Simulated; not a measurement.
# Os4Eu2, a composed functional: a self-consistent calculation at fixed positions

Program: an electronic-structure code (development build), plane waves with its own PAW datasets. The cell is a known structure type with other elements put in, then strained and with its atoms displaced. It was generated, and needn't be a real material.

## Input

Lengths are in Å, energies in eV and positions fractional. Keys for the starting density, mixing and convergence are left out.

```yaml
crystal:
  lattice:
    - [0.032601, 3.728343, 3.688856]
    - [3.924799, -0.101353, 3.822811]
    - [3.897892, 3.835391, -0.074446]
  atoms:
    - { symbol: Os, position: [0.60311, 0.601719, 0.670149] }
    - { symbol: Os, position: [0.125531, 0.613559, 0.601734] }
    - { symbol: Os, position: [0.629209, 0.62075, 0.122964] }
    - { symbol: Os, position: [0.615205, 0.148791, 0.602065] }
    - { symbol: Eu, position: [0.02859, 0.990626, 0.995717] }
    - { symbol: Eu, position: [0.249728, 0.266652, 0.221854] }
kpoints:
  mp_grid: { grid: [4, 4, 4], shift: [0.0, 0.0, 0.0] }
magnetization:
  spin_polarized: false
scf:
  occupations: { method: methfessel_paxton, width: 0.1082 }
hamiltonian:
  pseudopotentials: { kind: paw }
  xc: { exchange: r2scan, correlation: pbe }
basis:
  ecutwfc: 500
```

## Result

- Free energy: -63125.7959 eV per cell, -10520.9660 eV per atom (its zero depends on the PAW datasets)
- Energy extrapolated to zero smearing: -63125.7953 eV per cell
- Valence electrons: 98
- k-points at the start of the run: 36
- Spin: not polarised

Electrons near each atom are the smooth valence density's integral over a sphere (radii in Å: Os 1.40, Eu 1.40). The spheres may overlap, only waves up to 11 Å⁻¹ are summed, and the values aren't ionic charges.

| Atom | Electrons |
|---|---|
| Os 1 | 14.96 |
| Os 2 | 14.95 |
| Os 3 | 14.93 |
| Os 4 | 14.91 |
| Eu 5 | 14.83 |
| Eu 6 | 14.84 |

Long-wave Fourier components of the smooth valence density, as its integral over the cell times exp(-iG·r), in electrons:

| h k l | d, Å | Re | Im |
|---|---|---|---|
| 0 1 0 | 4.535 | -9.45 | 2.03 |
| 0 0 1 | 4.493 | -1.84 | 4.69 |
| 1 1 1 | 4.375 | -2.95 | -8.01 |
| 1 0 0 | 4.326 | -6.16 | 0.73 |
| 0 1 1 | 3.895 | 0.49 | 0.58 |
| 1 0 1 | 3.828 | -0.74 | -3.62 |
| 1 1 0 | 3.788 | 3.32 | 0.16 |
| 0 1 -1 | 2.769 | 16.7 | 3.02 |
| 1 2 1 | 2.737 | 17.1 | 1.70 |
| 1 1 2 | 2.733 | 16.6 | 8.21 |
| 1 -1 0 | 2.727 | 17.1 | -2.78 |
| 1 0 -1 | 2.695 | 16.1 | 0.90 |
| 2 1 1 | 2.622 | 16.3 | -3.49 |
| 0 2 1 | 2.360 | 16.5 | 18.0 |

This state isn't known to be the ground state.
